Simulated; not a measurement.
# Ba2O4Cl2Sn2, a composed functional: a self-consistent calculation at fixed positions

Program: an electronic-structure code (development build), plane waves with its own PAW datasets. The cell is a known structure type with other elements put in, at an estimated volume. It was generated, and needn't be a real material.

## Input

Lengths are in Å, energies in eV and positions fractional. Keys for the starting density, mixing and convergence are left out.

```yaml
crystal:
  lattice:
    - [5.886209, 0.0, 0.0]
    - [2.943105, -6.437192, 0.0]
    - [0.0, 0.0, -5.549078]
  atoms:
    - { symbol: Ba, position: [0.8711, 0.2578, 0.75] }
    - { symbol: Ba, position: [0.1289, 0.7422, 0.25] }
    - { symbol: O, position: [0.2839, 0.0, 0.0] }
    - { symbol: O, position: [0.7161, 0.0, 0.5] }
    - { symbol: O, position: [0.7161, 0.0, 0.0] }
    - { symbol: O, position: [0.2839, 0.0, 0.5] }
    - { symbol: Cl, position: [0.2468, 0.5064, 0.75] }
    - { symbol: Cl, position: [0.7532, 0.4936, 0.25] }
    - { symbol: Sn, position: [0.5694, 0.8612, 0.75] }
    - { symbol: Sn, position: [0.4306, 0.1388, 0.25] }
kpoints:
  mp_grid: { grid: [2, 2, 2], shift: [0, 0, 0] }
magnetization:
  spin_polarized: false
scf:
  occupations: { method: fermi_dirac, width: 0.1035 }
hamiltonian:
  pseudopotentials: { kind: paw }
  xc: { exchange: pbe, correlation: pbe, exx: { coeff: 0.062 } }
basis:
  ecutwfc: 420
```

## Result

The hybrid ran on the mesh above. Its free energy and density were then corrected to a 4×3×3 mesh, by adding the change that a PBE run showed between the two meshes.

- Free energy: -28389.5669 eV per cell, -2838.9567 eV per atom (its zero depends on the PAW datasets)
- Valence electrons: 86
- k-points at the start of the run: 6
- Spin: not polarised

Electrons near each atom are the smooth valence density's integral over a sphere (radii in Å: Ba 1.40, O 0.95, Cl 1.28, Sn 1.40). The spheres may overlap, only waves up to 11 Å⁻¹ are summed, and the values aren't ionic charges.

| Atom | Electrons |
|---|---|
| Ba 1 | 7.35 |
| Ba 2 | 7.35 |
| O 3 | 5.68 |
| O 4 | 5.68 |
| O 5 | 5.68 |
| O 6 | 5.68 |
| Cl 7 | 6.22 |
| Cl 8 | 6.22 |
| Sn 9 | 12.46 |
| Sn 10 | 12.46 |

Long-wave Fourier components of the smooth valence density, as its integral over the cell times exp(-iG·r), in electrons:

| h k l | d, Å | Re | Im |
|---|---|---|---|
| 0 1 0 | 6.437 | 25.5 | 0.00 |
| 1 0 0 | 5.353 | -15.6 | 0.00 |
| 1 1 0 | 5.353 | -15.6 | 0.00 |
| 0 1 1 | 4.203 | -4.92 | 0.00 |
| 0 1 -1 | 4.203 | 4.92 | 0.00 |
| 1 0 1 | 3.853 | -6.02 | 0.00 |
| 1 0 -1 | 3.853 | 6.02 | 0.00 |
| 1 1 1 | 3.853 | 6.02 | 0.00 |
| 1 1 -1 | 3.853 | -6.02 | 0.00 |
| 1 2 0 | 3.468 | -15.8 | 0.00 |
| 1 -1 0 | 3.468 | -15.8 | 0.00 |
| 0 2 0 | 3.219 | 15.9 | 0.00 |
| 2 1 0 | 2.943 | 13.2 | 0.00 |
| 1 2 1 | 2.941 | 26.6 | 0.00 |

This state isn't known to be the ground state.
